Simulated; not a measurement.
# Cs2YCl6Na, r2SCAN: a self-consistent calculation at fixed positions

Program: an electronic-structure code (development build), plane waves with its own PAW datasets. The cell is strained, with displaced atoms. It was generated, and needn't be a real material. It carries a charge of +1 e.

## Input

Lengths are in Å, energies in eV and positions fractional. Keys for the starting density, mixing and convergence are left out.

```yaml
crystal:
  lattice:
    - [0.070212, 5.32084, 5.433352]
    - [5.478767, 0.006846, 5.496718]
    - [5.423578, 5.329017, 0.062035]
  atoms:
    - { symbol: Cs, position: [0.227656, 0.243237, 0.256342], spin: 0.1 }
    - { symbol: Cs, position: [0.755329, 0.736901, 0.732297], spin: 0.1 }
    - { symbol: "Y", position: [0.011612, 0.00883, 0.996101], spin: 0.1 }
    - { symbol: Cl, position: [0.771081, 0.244887, 0.227147], spin: 0.1 }
    - { symbol: Cl, position: [0.23145, 0.765392, 0.234226], spin: 0.1 }
    - { symbol: Cl, position: [0.229747, 0.755304, 0.762498], spin: 0.1 }
    - { symbol: Cl, position: [0.749185, 0.238381, 0.75753], spin: 0.1 }
    - { symbol: Cl, position: [0.240359, 0.262447, 0.758831], spin: 0.1 }
    - { symbol: Cl, position: [0.764512, 0.747675, 0.256029], spin: 0.1 }
    - { symbol: Na, position: [0.502646, 0.49691, 0.505447], spin: 0.1 }
kpoints:
  mp_grid: { grid: [3, 3, 3], shift: [0.0, 0.0, 0.0] }
magnetization:
  spin_polarized: true
scf:
  occupations: { method: fermi_dirac, width: 0.0955 }
hamiltonian:
  pseudopotentials: { kind: paw }
  xc: r2scan
basis:
  ecutwfc: 500
total_charge: 1.0
```

## Result

- Free energy: -23247.3370 eV per cell, -2324.7337 eV per atom (its zero depends on the PAW datasets)
- Energy extrapolated to zero smearing: -23247.2144 eV per cell
- Valence electrons: 79
- k-points at the start of the run: 14
- Spin: collinear
- Total spin moment of the cell: about 0.5 μB

Electrons near each atom are the smooth valence density's integral over a sphere (radii in Å: Cs 1.40, Y 1.40, Cl 1.28, Na 1.40). The spheres may overlap, only waves up to 11 Å⁻¹ are summed, and the values aren't ionic charges. The spin moments are the program's own, from other spheres that don't overlap.

| Atom | Electrons | Spin moment, μB |
|---|---|---|
| Cs 1 | 6.65 | 0.00 |
| Cs 2 | 6.65 | 0.00 |
| Y 3 | 8.83 | 0.00 |
| Cl 4 | 6.21 | 0.04 |
| Cl 5 | 6.24 | 0.04 |
| Cl 6 | 6.17 | 0.08 |
| Cl 7 | 6.17 | 0.08 |
| Cl 8 | 6.19 | 0.04 |
| Cl 9 | 6.14 | 0.13 |
| Na 10 | 8.24 | 0.00 |

Long-wave Fourier components of the smooth valence density, as the integral over the cell of the density times exp(-iG·r), in electrons:

| h k l | d, Å | Re | Im |
|---|---|---|---|
| 1 1 1 | 6.276 | 1.64 | -0.62 |
| 0 1 0 | 6.265 | 1.21 | -0.67 |
| 0 0 1 | 6.182 | 1.93 | 0.52 |
| 1 0 0 | 6.170 | 4.88 | -0.41 |
| 1 1 0 | 5.433 | 15.2 | -1.37 |
| 0 1 1 | 5.415 | 15.4 | -2.69 |
| 1 0 1 | 5.322 | 15.3 | -3.25 |
| 1 2 1 | 3.880 | 13.2 | 2.25 |
| 0 1 -1 | 3.802 | 13.3 | 0.04 |
| 2 1 1 | 3.801 | 13.1 | 0.25 |
| 1 1 2 | 3.801 | 13.1 | -2.20 |
| 1 0 -1 | 3.792 | 13.4 | 0.00 |
| 1 -1 0 | 3.790 | 13.3 | -0.96 |
| 2 2 1 | 3.290 | -1.81 | -0.95 |

This state isn't known to be the ground state.
